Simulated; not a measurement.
# Ba2CaOsO6, r2SCAN: a self-consistent calculation at fixed positions

Program: an electronic-structure code (development build), plane waves with its own PAW datasets. The cell is strained, with displaced atoms. It was generated, and needn't be a real material.

## Input

Lengths are in Å, energies in eV and positions fractional. Keys for the starting density, mixing and convergence are left out.

```yaml
crystal:
  lattice:
    - [-0.117751, 4.303195, 4.463162]
    - [4.138776, 0.024935, 4.320476]
    - [4.193103, 4.214836, -0.029392]
  atoms:
    - { symbol: Ba, position: [0.250084, 0.272541, 0.227267] }
    - { symbol: Ba, position: [0.755224, 0.758866, 0.751717] }
    - { symbol: Ca, position: [0.495246, 0.503731, 0.4959] }
    - { symbol: Os, position: [0.005156, 0.990796, 0.018497] }
    - { symbol: O, position: [0.787319, 0.244794, 0.204254] }
    - { symbol: O, position: [0.249696, 0.766656, 0.201715] }
    - { symbol: O, position: [0.224233, 0.772785, 0.773726] }
    - { symbol: O, position: [0.761218, 0.210947, 0.772506] }
    - { symbol: O, position: [0.227372, 0.264945, 0.754514] }
    - { symbol: O, position: [0.757918, 0.756, 0.240961] }
kpoints:
  mp_grid: { grid: [4, 4, 4], shift: [0.5, 0.5, 0.0] }
magnetization:
  spin_polarized: false
scf:
  occupations: { method: fermi_dirac }
  lower_state_search: "off"
hamiltonian:
  pseudopotentials: { kind: paw }
  xc: r2scan
basis:
  ecutwfc: 500
```

## Result

- Free energy: -28567.8304 eV per cell, -2856.7830 eV per atom (its zero depends on the PAW datasets)
- Energy extrapolated to zero smearing: -28567.7163 eV per cell
- Valence electrons: 82
- k-points at the start of the run: 32
- Spin: not polarised

Electrons near each atom are the smooth valence density's integral over a sphere (radii in Å: Ba 1.40, Ca 1.40, Os 1.40, O 0.95). The spheres may overlap, only waves up to 11 Å⁻¹ are summed, and the values aren't ionic charges.

| Atom | Electrons |
|---|---|
| Ba 1 | 7.32 |
| Ba 2 | 7.32 |
| Ca 3 | 8.72 |
| Os 4 | 15.35 |
| O 5 | 5.72 |
| O 6 | 5.76 |
| O 7 | 5.68 |
| O 8 | 5.63 |
| O 9 | 5.61 |
| O 10 | 5.61 |

Long-wave Fourier components of the smooth valence density, as the integral over the cell of the density times exp(-iG·r), in electrons:

| h k l | d, Å | Re | Im |
|---|---|---|---|
| 1 0 0 | 5.087 | 8.64 | -0.64 |
| 0 0 1 | 4.950 | 10.9 | -1.02 |
| 1 1 1 | 4.905 | 6.36 | -1.12 |
| 0 1 0 | 4.871 | 6.66 | 0.98 |
| 1 1 0 | 4.403 | 17.9 | 1.31 |
| 1 0 1 | 4.245 | 18.5 | -1.33 |
| 0 1 1 | 4.222 | 18.6 | 0.62 |
| 1 0 -1 | 3.109 | 13.5 | -0.27 |
| 2 1 1 | 3.096 | 12.8 | -2.91 |
| 0 1 -1 | 3.017 | 12.5 | -0.17 |
| 1 -1 0 | 3.015 | 12.8 | 1.85 |
| 1 2 1 | 2.989 | 12.1 | 1.79 |
| 1 1 2 | 2.973 | 12.8 | -3.39 |
| 2 1 0 | 2.689 | 3.05 | -0.60 |

This state isn't known to be the ground state.
